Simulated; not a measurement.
# Nd2Pb6, a composed functional: a self-consistent calculation at fixed positions

Program: an electronic-structure code (development build), plane waves with its own PAW datasets. The cell matches entry 1523882 of the Crystallography Open Database, at 0.985 times its volume per atom.

## Input

Lengths are in Å, energies in eV and positions fractional. Keys for the starting density, mixing and convergence are left out.

```yaml
crystal:
  lattice:
    - [4.82699664, 4.82699664, 0.0]
    - [0.0, 4.82699664, 4.82699664]
    - [4.82699664, 0.0, 4.82699664]
  atoms:
    - { symbol: Nd, position: [0.0, 0.0, 0.0], spin: 3.0 }
    - { symbol: Nd, position: [0.5, 0.5, 0.5], spin: 3.0 }
    - { symbol: Pb, position: [0.0, 0.5, 0.0] }
    - { symbol: Pb, position: [0.5, 0.0, 0.5] }
    - { symbol: Pb, position: [0.0, 0.0, 0.5] }
    - { symbol: Pb, position: [0.5, 0.5, 0.0] }
    - { symbol: Pb, position: [0.0, 0.5, 0.5] }
    - { symbol: Pb, position: [0.5, 0.0, 0.0] }
kpoints:
  mp_grid: { grid: [3, 3, 3], shift: [0.0, 0.0, 0.0] }
magnetization:
  spin_polarized: true
scf:
  occupations: { method: tetrahedron }
hamiltonian:
  pseudopotentials: { kind: paw }
  xc:
    exchange: { pbe: { weight: 1.0, kappa: 1.121, mu: 0.2396 } }
    correlation: { lyp: 1.0 }
basis:
  ecutwfc: 420
```

## Result

- Free energy: -86316.6314 eV per cell, -10789.5789 eV per atom (its zero depends on the PAW datasets)
- Valence electrons: 112
- k-points at the start of the run: 14 (the crystal's symmetry wasn't imposed)
- Spin: collinear
- Total spin moment of the cell: about 7.0 μB

Electrons near each atom are the smooth valence density's integral over a sphere (radii in Å: Nd 1.40, Pb 1.40). The spheres may overlap, only waves up to 11 Å⁻¹ are summed, and the values aren't ionic charges. The spin moments are the program's own, from other spheres that don't overlap.

| Atom | Electrons | Spin moment, μB |
|---|---|---|
| Nd 1 | 11.63 | 3.44 |
| Nd 2 | 11.63 | 3.44 |
| Pb 3 | 12.12 | 0.00 |
| Pb 4 | 12.11 | 0.00 |
| Pb 5 | 12.11 | 0.00 |
| Pb 6 | 12.12 | 0.00 |
| Pb 7 | 12.12 | 0.00 |
| Pb 8 | 12.12 | 0.00 |

Long-wave Fourier components of the smooth valence density, as its integral over the cell times exp(-iG·r), in electrons:

| h k l | d, Å | Re | Im |
|---|---|---|---|
| 0 1 1 | 4.827 | -1.22 | 0.00 |
| 1 0 1 | 4.827 | -1.22 | 0.00 |
| 1 1 0 | 4.827 | -1.22 | 0.00 |
| 0 1 -1 | 3.413 | -1.83 | 0.00 |
| 1 0 -1 | 3.413 | -1.83 | 0.00 |
| 1 1 2 | 3.413 | -1.82 | 0.00 |
| 1 2 1 | 3.413 | -1.82 | 0.00 |
| 1 -1 0 | 3.413 | -1.83 | 0.00 |
| 2 1 1 | 3.413 | -1.83 | 0.00 |
| 0 0 2 | 2.787 | 53.4 | 0.00 |
| 0 2 0 | 2.787 | 53.4 | 0.00 |
| 2 0 0 | 2.787 | 53.4 | 0.00 |
| 2 2 2 | 2.787 | 53.4 | 0.00 |
| 0 2 2 | 2.413 | 43.9 | 0.00 |

This state isn't known to be the ground state. An open f shell has many self-consistent states, and a run often ends in a higher one.
